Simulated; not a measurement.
# Ge4Ir4Ca3, PBE: a self-consistent calculation at fixed positions

Program: an electronic-structure code (development build), plane waves with its own PAW datasets. The cell is a known structure type with other elements put in, at an estimated volume. It was generated, and needn't be a real material.

## Input

Lengths are in Å, energies in eV and positions fractional. Keys for the starting density, mixing and convergence are left out.

```yaml
crystal:
  lattice:
    - [-3.76316, 3.76316, 3.76316]
    - [3.76316, -3.76316, 3.76316]
    - [3.76316, 3.76316, -3.76316]
  atoms:
    - { symbol: Ge, position: [0.6312, 0.6312, 0.6312] }
    - { symbol: Ge, position: [0.3688, 0.0, 0.0] }
    - { symbol: Ge, position: [0.0, 0.0, 0.3688] }
    - { symbol: Ge, position: [0.0, 0.3688, 0.0] }
    - { symbol: Ir, position: [0.27562, 0.27562, 0.27562] }
    - { symbol: Ir, position: [0.72438, 0.0, 0.0] }
    - { symbol: Ir, position: [0.0, 0.0, 0.72438] }
    - { symbol: Ir, position: [0.0, 0.72438, 0.0] }
    - { symbol: Ca, position: [0.0, 0.5, 0.5] }
    - { symbol: Ca, position: [0.5, 0.0, 0.5] }
    - { symbol: Ca, position: [0.5, 0.5, 0.0] }
kpoints:
  mp_grid: { grid: [4, 4, 4], shift: [0.5, 0.5, 0.5] }
magnetization:
  spin_polarized: false
scf:
  occupations: { method: fermi_dirac }
  lower_state_search: "off"
hamiltonian:
  pseudopotentials: { kind: paw }
  xc: pbe
basis:
  ecutwfc: 420
```

## Result

- Free energy: -70378.8169 eV per cell, -6398.0743 eV per atom (its zero depends on the PAW datasets)
- Energy extrapolated to zero smearing: -70378.7425 eV per cell
- Valence electrons: 154
- k-points at the start of the run: 6
- Spin: not polarised

Electrons near each atom are the smooth valence density's integral over a sphere (radii in Å: Ge 1.40, Ir 1.40, Ca 1.40). The spheres may overlap, only waves up to 11 Å⁻¹ are summed, and the values aren't ionic charges.

| Atom | Electrons |
|---|---|
| Ge 1 | 13.46 |
| Ge 2 | 13.46 |
| Ge 3 | 13.46 |
| Ge 4 | 13.46 |
| Ir 5 | 16.24 |
| Ir 6 | 16.24 |
| Ir 7 | 16.24 |
| Ir 8 | 16.24 |
| Ca 9 | 8.52 |
| Ca 10 | 8.52 |
| Ca 11 | 8.52 |

Long-wave Fourier components of the smooth valence density, as its integral over the cell times exp(-iG·r), in electrons:

| h k l | d, Å | Re | Im |
|---|---|---|---|
| 0 0 1 | 5.322 | 23.8 | 0.00 |
| 0 1 0 | 5.322 | 23.8 | 0.00 |
| 0 1 -1 | 5.322 | 23.8 | 0.00 |
| 1 0 0 | 5.322 | 23.8 | 0.00 |
| 1 0 -1 | 5.322 | 23.8 | 0.00 |
| 1 -1 0 | 5.322 | 23.8 | 0.00 |
| 1 1 -1 | 3.763 | -17.6 | 0.00 |
| 1 -1 1 | 3.763 | -17.6 | 0.00 |
| 1 -1 -1 | 3.763 | -17.6 | 0.00 |
| 0 1 1 | 3.073 | -12.9 | -0.68 |
| 0 1 -2 | 3.073 | -12.9 | -0.68 |
| 0 2 -1 | 3.073 | -12.9 | 0.68 |
| 1 0 1 | 3.073 | -12.9 | -0.68 |
| 1 0 -2 | 3.073 | -12.9 | -0.68 |

This state isn't known to be the ground state.
